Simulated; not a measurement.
# MnWCs2F6, PBE: a self-consistent calculation at fixed positions

Program: an electronic-structure code (development build), plane waves with its own PAW datasets. The cell is a known structure type with other elements put in, at an estimated volume. It was generated, and needn't be a real material.

## Input

Lengths are in Å, energies in eV and positions fractional. Keys for the starting density, mixing and convergence are left out.

```yaml
crystal:
  lattice:
    - [0.0, 4.438695, 4.438695]
    - [4.438695, 0.0, 4.438695]
    - [4.438695, 4.438695, 0.0]
  atoms:
    - { symbol: Mn, position: [0.0, 0.0, 0.0] }
    - { symbol: W, position: [0.5, 0.5, 0.5] }
    - { symbol: Cs, position: [0.25, 0.25, 0.25] }
    - { symbol: Cs, position: [0.75, 0.75, 0.75] }
    - { symbol: F, position: [0.213, 0.213, 0.787] }
    - { symbol: F, position: [0.787, 0.787, 0.213] }
    - { symbol: F, position: [0.787, 0.213, 0.213] }
    - { symbol: F, position: [0.213, 0.787, 0.787] }
    - { symbol: F, position: [0.213, 0.787, 0.213] }
    - { symbol: F, position: [0.787, 0.213, 0.787] }
kpoints:
  mp_grid: { grid: [4, 4, 4], shift: [0.0, 0.0, 0.0] }
magnetization:
  spin_polarized: false
scf:
  occupations: { method: methfessel_paxton, width: 0.0868 }
  lower_state_search: "off"
hamiltonian:
  pseudopotentials: { kind: paw }
  xc: pbe
basis:
  ecutwfc: 420
```

## Result

- Free energy: -30473.1513 eV per cell, -3047.3151 eV per atom (its zero depends on the PAW datasets)
- Energy extrapolated to zero smearing: -30473.1539 eV per cell
- Valence electrons: 89
- k-points at the start of the run: 8
- Spin: not polarised

Electrons near each atom are the smooth valence density's integral over a sphere (radii in Å: Mn 1.40, W 1.40, Cs 1.40, F 0.96). The spheres may overlap, only waves up to 11 Å⁻¹ are summed, and the values aren't ionic charges.

| Atom | Electrons |
|---|---|
| Mn 1 | 15.72 |
| W 2 | 11.86 |
| Cs 3 | 6.70 |
| Cs 4 | 6.70 |
| F 5 | 6.70 |
| F 6 | 6.70 |
| F 7 | 6.70 |
| F 8 | 6.70 |
| F 9 | 6.70 |
| F 10 | 6.70 |

Long-wave Fourier components of the smooth valence density, as its integral over the cell times exp(-iG·r), in electrons:

| h k l | d, Å | Re | Im |
|---|---|---|---|
| 0 0 1 | 5.125 | 11.0 | 0.00 |
| 0 1 0 | 5.125 | 11.0 | 0.00 |
| 1 0 0 | 5.125 | 11.0 | 0.00 |
| 1 1 1 | 5.125 | 11.0 | 0.00 |
| 0 1 1 | 4.439 | 25.8 | 0.00 |
| 1 0 1 | 4.439 | 25.8 | 0.00 |
| 1 1 0 | 4.439 | 25.8 | 0.00 |
| 0 1 -1 | 3.139 | 15.9 | 0.00 |
| 1 0 -1 | 3.139 | 15.9 | 0.00 |
| 1 1 2 | 3.139 | 15.9 | 0.00 |
| 1 -1 0 | 3.139 | 15.9 | 0.00 |
| 1 2 1 | 3.139 | 15.9 | 0.00 |
| 2 1 1 | 3.139 | 15.9 | 0.00 |
| 0 1 2 | 2.677 | 1.30 | 0.00 |

This state isn't known to be the ground state.
